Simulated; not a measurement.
# BeK4P2, PBE: a self-consistent calculation at fixed positions

Program: an electronic-structure code (development build), plane waves with its own PAW datasets. The cell is a known structure type with other elements put in, at an estimated volume. It was generated, and needn't be a real material.

## Input

Lengths are in Å, energies in eV and positions fractional. Keys for the starting density, mixing and convergence are left out.

```yaml
crystal:
  lattice:
    - [2.838964, 4.91723, 0.0]
    - [-2.838964, 4.91723, 0.0]
    - [0.0, -3.27815, 8.595805]
  atoms:
    - { symbol: Be, position: [0.0, 0.0, 0.0] }
    - { symbol: K, position: [0.37615, 0.37615, 0.12845] }
    - { symbol: K, position: [0.62385, 0.62385, 0.87155] }
    - { symbol: P, position: [0.07985, 0.07985, 0.23955] }
    - { symbol: P, position: [0.92015, 0.92015, 0.76045] }
    - { symbol: K, position: [0.20833, 0.20833, 0.62499] }
    - { symbol: K, position: [0.79167, 0.79167, 0.37501] }
kpoints:
  mp_grid: { grid: [4, 4, 2], shift: [0.0, 0.0, 0.0] }
magnetization:
  spin_polarized: false
scf:
  occupations: { method: fermi_dirac }
  lower_state_search: "off"
hamiltonian:
  pseudopotentials: { kind: paw }
  xc: pbe
basis:
  ecutwfc: 420
```

## Result

- Free energy: -7757.9662 eV per cell, -1108.2809 eV per atom (its zero depends on the PAW datasets)
- Energy extrapolated to zero smearing: -7757.9651 eV per cell
- Valence electrons: 48
- k-points at the start of the run: 14
- Spin: not polarised

Electrons near each atom are the smooth valence density's integral over a sphere (radii in Å: Be 1.31, K 1.40, P 1.39). The spheres may overlap, only waves up to 11 Å⁻¹ are summed, and the values aren't ionic charges.

| Atom | Electrons |
|---|---|
| Be 1 | 1.99 |
| K 2 | 7.83 |
| K 3 | 7.83 |
| P 4 | 4.39 |
| P 5 | 4.39 |
| K 6 | 7.83 |
| K 7 | 7.83 |

Long-wave Fourier components of the smooth valence density, as its integral over the cell times exp(-iG·r), in electrons:

| h k l | d, Å | Re | Im |
|---|---|---|---|
| 0 0 1 | 8.596 | 2.11 | 0.00 |
| 1 1 -1 | 4.830 | 1.53 | 0.00 |
| 0 1 0 | 4.830 | 1.53 | 0.00 |
| 1 0 0 | 4.830 | 1.53 | 0.00 |
| 0 1 -1 | 4.595 | -6.46 | 0.00 |
| 1 0 -1 | 4.595 | -6.46 | 0.00 |
| 1 1 0 | 4.595 | -6.46 | 0.00 |
| 0 0 2 | 4.298 | -6.27 | 0.00 |
| 0 1 1 | 3.910 | -7.72 | 0.00 |
| 1 0 1 | 3.910 | -7.72 | 0.00 |
| 1 1 -2 | 3.910 | -7.72 | 0.00 |
| 1 1 1 | 3.559 | 16.3 | 0.00 |
| 0 1 -2 | 3.559 | 16.3 | 0.00 |
| 1 0 -2 | 3.559 | 16.3 | 0.00 |

This state isn't known to be the ground state.
